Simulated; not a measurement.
# Gd4Nb2Si4C2, PBEsol: a self-consistent calculation at fixed positions

Program: an electronic-structure code (development build), plane waves with its own PAW datasets. The cell is a known structure type with other elements put in, then strained and with its atoms displaced. It was generated, and needn't be a real material.

## Input

Lengths are in Å, energies in eV and positions fractional. Keys for the starting density, mixing and convergence are left out.

```yaml
crystal:
  lattice:
    - [6.98218, -0.044797, 0.122556]
    - [-0.044797, 7.045732, 0.092511]
    - [0.073627, 0.055577, 4.238572]
  atoms:
    - { symbol: Gd, position: [0.188462, 0.695335, 0.500088] }
    - { symbol: Gd, position: [0.320442, 0.174469, 0.494735] }
    - { symbol: Gd, position: [0.802071, 0.329196, 0.46442] }
    - { symbol: Gd, position: [0.705173, 0.833507, 0.450229] }
    - { symbol: Nb, position: [0.007402, 0.995298, 0.991892] }
    - { symbol: Nb, position: [0.50109, 0.52293, 0.041072] }
    - { symbol: Si, position: [0.379336, 0.875535, 0.073274] }
    - { symbol: Si, position: [0.142522, 0.365348, 0.994509] }
    - { symbol: Si, position: [0.614138, 0.158895, 0.005141] }
    - { symbol: Si, position: [0.827341, 0.627649, 0.000564] }
    - { symbol: C, position: [0.996434, 0.999914, 0.536472] }
    - { symbol: C, position: [0.506623, 0.51806, 0.509737] }
kpoints:
  mp_grid: { grid: [3, 3, 4], shift: [0.5, 0.0, 0.5] }
magnetization:
  spin_polarized: false
scf:
  occupations: { method: methfessel_paxton, width: 0.0171 }
  lower_state_search: "off"
hamiltonian:
  pseudopotentials: { kind: paw }
  xc: pbesol
basis:
  ecutwfc: 420
```

## Result

- Free energy: -48858.3899 eV per cell, -4071.5325 eV per atom (its zero depends on the PAW datasets)
- Energy extrapolated to zero smearing: -48858.3895 eV per cell
- Valence electrons: 122
- k-points at the start of the run: 18
- Spin: not polarised

Electrons near each atom are the smooth valence density's integral over a sphere (radii in Å: Gd 1.40, Nb 1.40, Si 1.40, C 1.06). The spheres may overlap, only waves up to 11 Å⁻¹ are summed, and the values aren't ionic charges.

| Atom | Electrons |
|---|---|
| Gd 1 | 16.03 |
| Gd 2 | 16.03 |
| Gd 3 | 16.03 |
| Gd 4 | 16.13 |
| Nb 5 | 11.61 |
| Nb 6 | 11.78 |
| Si 7 | 3.56 |
| Si 8 | 3.31 |
| Si 9 | 3.44 |
| Si 10 | 3.57 |
| C 11 | 3.86 |
| C 12 | 3.76 |

Long-wave Fourier components of the smooth valence density, as its integral over the cell times exp(-iG·r), in electrons:

| h k l | d, Å | Re | Im |
|---|---|---|---|
| 0 1 0 | 7.043 | 2.10 | 2.49 |
| 1 0 0 | 6.979 | -1.40 | 1.27 |
| 1 -1 0 | 4.991 | 13.1 | -3.77 |
| 1 1 0 | 4.924 | 14.0 | -0.74 |
| 0 0 1 | 4.236 | -32.2 | -9.60 |
| 1 0 1 | 3.679 | 5.23 | 3.77 |
| 0 1 1 | 3.673 | -0.21 | 2.05 |
| 0 1 -1 | 3.588 | -2.92 | -1.18 |
| 1 0 -1 | 3.566 | -5.57 | -4.30 |
| 0 2 0 | 3.522 | -8.57 | 0.82 |
| 2 0 0 | 3.489 | -15.3 | 0.58 |
| 1 1 1 | 3.282 | 10.9 | -1.48 |
| 1 -1 1 | 3.240 | 17.2 | 3.19 |
| 1 -1 -1 | 3.219 | 13.2 | 3.60 |

This state isn't known to be the ground state.
